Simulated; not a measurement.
# Pt2Bi2F2Ca2, HSE06: a self-consistent calculation at fixed positions

Program: an electronic-structure code (development build), plane waves with its own PAW datasets. The cell is a known structure type with other elements put in, then strained and with its atoms displaced. It was generated, and needn't be a real material.

## Input

Lengths are in Å, energies in eV and positions fractional. Keys for the starting density, mixing and convergence are left out.

```yaml
crystal:
  lattice:
    - [2.694888, 2.70743, -0.027477]
    - [2.696234, -2.708776, -0.010581]
    - [0.096494, 0.042841, -13.4947]
  atoms:
    - { symbol: Pt, position: [0.232294, 0.176563, 0.011232] }
    - { symbol: Pt, position: [0.737405, 0.74957, 0.002325] }
    - { symbol: Bi, position: [0.231331, 0.682518, 0.905127] }
    - { symbol: Bi, position: [0.722384, 0.231201, 0.097589] }
    - { symbol: F, position: [0.253201, 0.302019, 0.506464] }
    - { symbol: F, position: [0.757411, 0.76737, 0.505958] }
    - { symbol: Ca, position: [0.219808, 0.749395, 0.60036] }
    - { symbol: Ca, position: [0.723673, 0.214123, 0.408192] }
kpoints:
  mp_grid: { grid: [3, 3, 1], shift: [0, 0, 0] }
magnetization:
  spin_polarized: false
scf:
  occupations: { method: fermi_dirac, width: 0.0202 }
hamiltonian:
  pseudopotentials: { kind: paw }
  xc: hse06
basis:
  ecutwfc: 420
```

## Result

The hybrid ran on the mesh above. Its free energy and density were then corrected to a 5×5×2 mesh, by adding the change that a PBE run showed between the two meshes.

- Free energy: -55096.8536 eV per cell, -6887.1067 eV per atom (its zero depends on the PAW datasets)
- Valence electrons: 100
- k-points at the start of the run: 5
- Spin: not polarised

Electrons near each atom are the smooth valence density's integral over a sphere (radii in Å: Pt 1.40, Bi 1.40, F 0.96, Ca 1.40). The spheres may overlap, only waves up to 11 Å⁻¹ are summed, and the values aren't ionic charges.

| Atom | Electrons |
|---|---|
| Pt 1 | 18.41 |
| Pt 2 | 18.39 |
| Bi 3 | 13.76 |
| Bi 4 | 14.14 |
| F 5 | 6.79 |
| F 6 | 6.80 |
| Ca 7 | 8.47 |
| Ca 8 | 8.42 |

Long-wave Fourier components of the smooth valence density, as its integral over the cell times exp(-iG·r), in electrons:

| h k l | d, Å | Re | Im |
|---|---|---|---|
| 0 0 1 | 13.493 | 29.2 | -0.73 |
| 0 0 2 | 6.747 | 60.5 | -4.26 |
| 0 0 3 | 4.498 | 13.6 | -2.26 |
| 0 1 0 | 3.822 | 2.99 | 1.01 |
| 1 0 0 | 3.820 | 0.18 | -0.05 |
| 1 0 1 | 3.689 | 16.9 | 2.49 |
| 0 1 1 | 3.683 | -14.7 | -3.53 |
| 0 1 -1 | 3.672 | 21.5 | 4.68 |
| 1 0 -1 | 3.661 | -17.4 | -3.05 |
| 0 0 4 | 3.373 | 12.9 | -4.49 |
| 1 0 2 | 3.345 | 4.19 | 0.67 |
| 0 1 2 | 3.333 | -2.15 | -2.60 |
| 0 1 -2 | 3.317 | 9.33 | 4.82 |
| 1 0 -2 | 3.304 | -3.42 | 0.24 |

This state isn't known to be the ground state.
